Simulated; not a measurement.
# Sn2TmFe2, r2SCAN: a self-consistent calculation at fixed positions

Program: an electronic-structure code (development build), plane waves with its own PAW datasets. The cell is a known structure type with other elements put in, at an estimated volume. It was generated, and needn't be a real material.

## Input

Lengths are in Å, energies in eV and positions fractional. Keys for the starting density, mixing and convergence are left out.

```yaml
crystal:
  lattice:
    - [0.0, 4.127308, 0.0]
    - [4.127308, 0.0, 0.0]
    - [2.063654, 2.063654, -5.470592]
  atoms:
    - { symbol: Sn, position: [0.375, 0.375, 0.25] }
    - { symbol: Sn, position: [0.625, 0.625, 0.75] }
    - { symbol: Tm, position: [0.0, 0.0, 0.0] }
    - { symbol: Fe, position: [0.75, 0.25, 0.5] }
    - { symbol: Fe, position: [0.25, 0.75, 0.5] }
kpoints:
  mp_grid: { grid: [5, 5, 4], shift: [0.0, 0.0, 0.0] }
magnetization:
  spin_polarized: false
scf:
  occupations: { method: methfessel_paxton, width: 0.0175 }
  lower_state_search: "off"
hamiltonian:
  pseudopotentials: { kind: paw }
  xc: r2scan
basis:
  ecutwfc: 500
```

## Result

- Free energy: -33969.4720 eV per cell, -6793.8944 eV per atom (its zero depends on the PAW datasets)
- Energy extrapolated to zero smearing: -33969.4716 eV per cell
- Valence electrons: 83
- k-points at the start of the run: 33
- Spin: not polarised

Electrons near each atom are the smooth valence density's integral over a sphere (radii in Å: Sn 1.40, Tm 1.40, Fe 1.40). The spheres may overlap, only waves up to 11 Å⁻¹ are summed, and the values aren't ionic charges.

| Atom | Electrons |
|---|---|
| Sn 1 | 12.74 |
| Sn 2 | 12.74 |
| Tm 3 | 20.80 |
| Fe 4 | 15.87 |
| Fe 5 | 15.87 |

Long-wave Fourier components of the smooth valence density, as its integral over the cell times exp(-iG·r), in electrons:

| h k l | d, Å | Re | Im |
|---|---|---|---|
| 0 0 1 | 5.471 | -8.82 | 0.00 |
| 0 1 0 | 3.862 | 3.92 | 0.00 |
| 0 1 1 | 3.862 | 3.92 | 0.00 |
| 1 0 0 | 3.862 | 3.92 | 0.00 |
| 1 0 1 | 3.862 | 3.92 | 0.00 |
| 1 1 1 | 2.918 | 8.90 | 0.00 |
| 1 -1 0 | 2.918 | 8.90 | 0.00 |
| 0 0 2 | 2.735 | 21.4 | 0.00 |
| 0 1 2 | 2.733 | 25.5 | 0.00 |
| 0 1 -1 | 2.733 | 25.5 | 0.00 |
| 1 0 2 | 2.733 | 25.5 | 0.00 |
| 1 0 -1 | 2.733 | 25.5 | 0.00 |
| 1 1 0 | 2.575 | 35.1 | 0.00 |
| 1 1 2 | 2.575 | 35.1 | 0.00 |

This state isn't known to be the ground state.
